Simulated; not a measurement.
# B2F, a composed functional: a self-consistent calculation at fixed positions

Program: an electronic-structure code (development build), plane waves with its own PAW datasets. The cell is a known structure type with other elements put in, at an estimated volume, with no exact symmetry. It was generated, and needn't be a real material.

## Input

Lengths are in Å, energies in eV and positions fractional. Keys for the starting density, mixing and convergence are left out.

```yaml
crystal:
  lattice:
    - [1.42996699, 2.4928655, -0.01381661]
    - [-1.41517986, 2.48432893, -0.00372922]
    - [-0.01267009, -0.01272239, 3.55861422]
  atoms:
    - { symbol: B, position: [0.318731, 0.333596, 0.492337] }
    - { symbol: B, position: [0.64811, 0.697036, 0.472819] }
    - { symbol: F, position: [0.05769, 0.986356, 0.002857] }
kpoints:
  mp_grid: { grid: [7, 7, 5], shift: [0.5, 0.5, 0.0] }
magnetization:
  spin_polarized: false
scf:
  occupations: { method: fermi_dirac, width: 0.0352 }
  lower_state_search: "off"
hamiltonian:
  pseudopotentials: { kind: paw }
  xc:
    exchange: { pbe: { weight: 1.0, kappa: 1.25, mu: 0.1415 } }
    correlation: { pbe: { weight: 1.0, beta: 0.0806 } }
basis:
  ecutwfc: 420
```

## Result

- Free energy: -1102.1910 eV per cell, -367.3970 eV per atom (its zero depends on the PAW datasets)
- Energy extrapolated to zero smearing: -1102.1883 eV per cell
- Valence electrons: 13
- k-points at the start of the run: 123
- Spin: not polarised

Electrons near each atom are the smooth valence density's integral over a sphere (radii in Å: B 1.15, F 0.96). The spheres may overlap, only waves up to 11 Å⁻¹ are summed, and the values aren't ionic charges.

| Atom | Electrons |
|---|---|
| B 1 | 3.13 |
| B 2 | 3.13 |
| F 3 | 6.57 |

Long-wave Fourier components of the smooth valence density, as its integral over the cell times exp(-iG·r), in electrons:

| h k l | d, Å | Re | Im |
|---|---|---|---|
| 0 0 1 | 3.558 | 2.42 | -0.45 |
| 1 1 0 | 2.489 | 3.62 | -1.32 |
| 1 0 0 | 2.476 | 3.63 | -1.78 |
| 0 1 0 | 2.464 | 4.13 | 0.47 |
| 1 1 -1 | 2.046 | 4.57 | -1.10 |
| 1 0 -1 | 2.042 | 4.31 | -1.36 |
| 1 1 1 | 2.033 | 4.46 | -1.10 |
| 0 1 1 | 2.028 | 4.38 | 0.28 |
| 1 0 1 | 2.023 | 4.25 | -1.38 |
| 0 1 -1 | 2.023 | 4.31 | 0.34 |
| 0 0 2 | 1.779 | 4.51 | 0.09 |
| 1 1 -2 | 1.452 | 2.15 | -0.53 |
| 1 0 -2 | 1.452 | 2.15 | -0.76 |
| 0 1 2 | 1.444 | 2.31 | 0.10 |

This state isn't known to be the ground state.
